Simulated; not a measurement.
# Br2Sb2Se4Fe2, r2SCAN with spin-orbit coupling: a self-consistent calculation at fixed positions

Program: an electronic-structure code (development build), plane waves with its own PAW datasets. The cell is a known structure type with other elements put in, at an estimated volume. It was generated, and needn't be a real material.

## Input

Lengths are in Å, energies in eV and positions fractional. Keys for the starting density, mixing and convergence are left out.

```yaml
crystal:
  lattice:
    - [0.0, 3.943003, 0.0]
    - [6.506214, -1.971501, 0.0]
    - [0.218815, 0.0, -9.869983]
  atoms:
    - { symbol: Br, position: [0.36336, 0.72672, 0.9229] }
    - { symbol: Br, position: [0.63664, 0.27328, 0.0771] }
    - { symbol: Sb, position: [0.29385, 0.5877, 0.31524] }
    - { symbol: Sb, position: [0.70615, 0.4123, 0.68476] }
    - { symbol: Se, position: [0.07442, 0.14884, 0.74199] }
    - { symbol: Se, position: [0.92558, 0.85116, 0.25801] }
    - { symbol: Se, position: [0.3611, 0.7222, 0.55477] }
    - { symbol: Se, position: [0.6389, 0.2778, 0.44523] }
    - { symbol: Fe, position: [0.0, 0.0, 0.5] }
    - { symbol: Fe, position: [0.0, 0.0, 0.0] }
kpoints:
  mp_grid: { grid: [5, 3, 2], shift: [0.0, 0.0, 0.5] }
magnetization:
  noncollinear: true
  spin_orbit: true
scf:
  occupations: { method: fermi_dirac }
hamiltonian:
  pseudopotentials: { kind: paw_fr }
  xc: r2scan
basis:
  ecutwfc: 500
```

## Result

- Free energy: -49424.5082 eV per cell, -4942.4508 eV per atom (its zero depends on the PAW datasets)
- Energy extrapolated to zero smearing: -49424.4997 eV per cell
- Valence electrons: 140
- k-points at the start of the run: 15
- Spin: spinor wavefunctions, with every site's spin moment under 0.01 μB

Electrons near each atom are the smooth valence density's integral over a sphere (radii in Å: Br 1.40, Sb 1.40, Se 1.40, Fe 1.40). The spheres may overlap, only waves up to 11 Å⁻¹ are summed, and the values aren't ionic charges.

| Atom | Electrons |
|---|---|
| Br 1 | 6.03 |
| Br 2 | 6.03 |
| Sb 3 | 13.00 |
| Sb 4 | 13.00 |
| Se 5 | 15.04 |
| Se 6 | 15.04 |
| Se 7 | 15.06 |
| Se 8 | 15.06 |
| Fe 9 | 15.21 |
| Fe 10 | 14.94 |

Long-wave Fourier components of the smooth valence density, as its integral over the cell times exp(-iG·r), in electrons:

| h k l | d, Å | Re | Im |
|---|---|---|---|
| 0 0 1 | 9.870 | -30.1 | 0.00 |
| 0 1 0 | 6.505 | 17.7 | 0.00 |
| 0 1 1 | 5.487 | 30.6 | 0.00 |
| 0 1 -1 | 5.377 | -9.33 | 0.00 |
| 0 0 2 | 4.935 | 11.3 | 0.00 |
| 0 1 2 | 3.974 | 17.9 | 0.00 |
| 0 1 -2 | 3.890 | 20.3 | 0.00 |
| 1 -1 0 | 3.773 | 20.7 | 0.00 |
| 1 0 0 | 3.773 | 20.7 | 0.00 |
| 1 -1 -1 | 3.532 | 13.2 | 0.00 |
| 1 0 1 | 3.532 | 13.2 | 0.00 |
| 1 0 -1 | 3.517 | 9.12 | 0.00 |
| 1 -1 1 | 3.517 | 9.12 | 0.00 |
| 0 0 3 | 3.290 | 10.2 | 0.00 |

A later search on this cell and these settings reached a state 345 meV per atom lower, so the state above isn't the ground state.
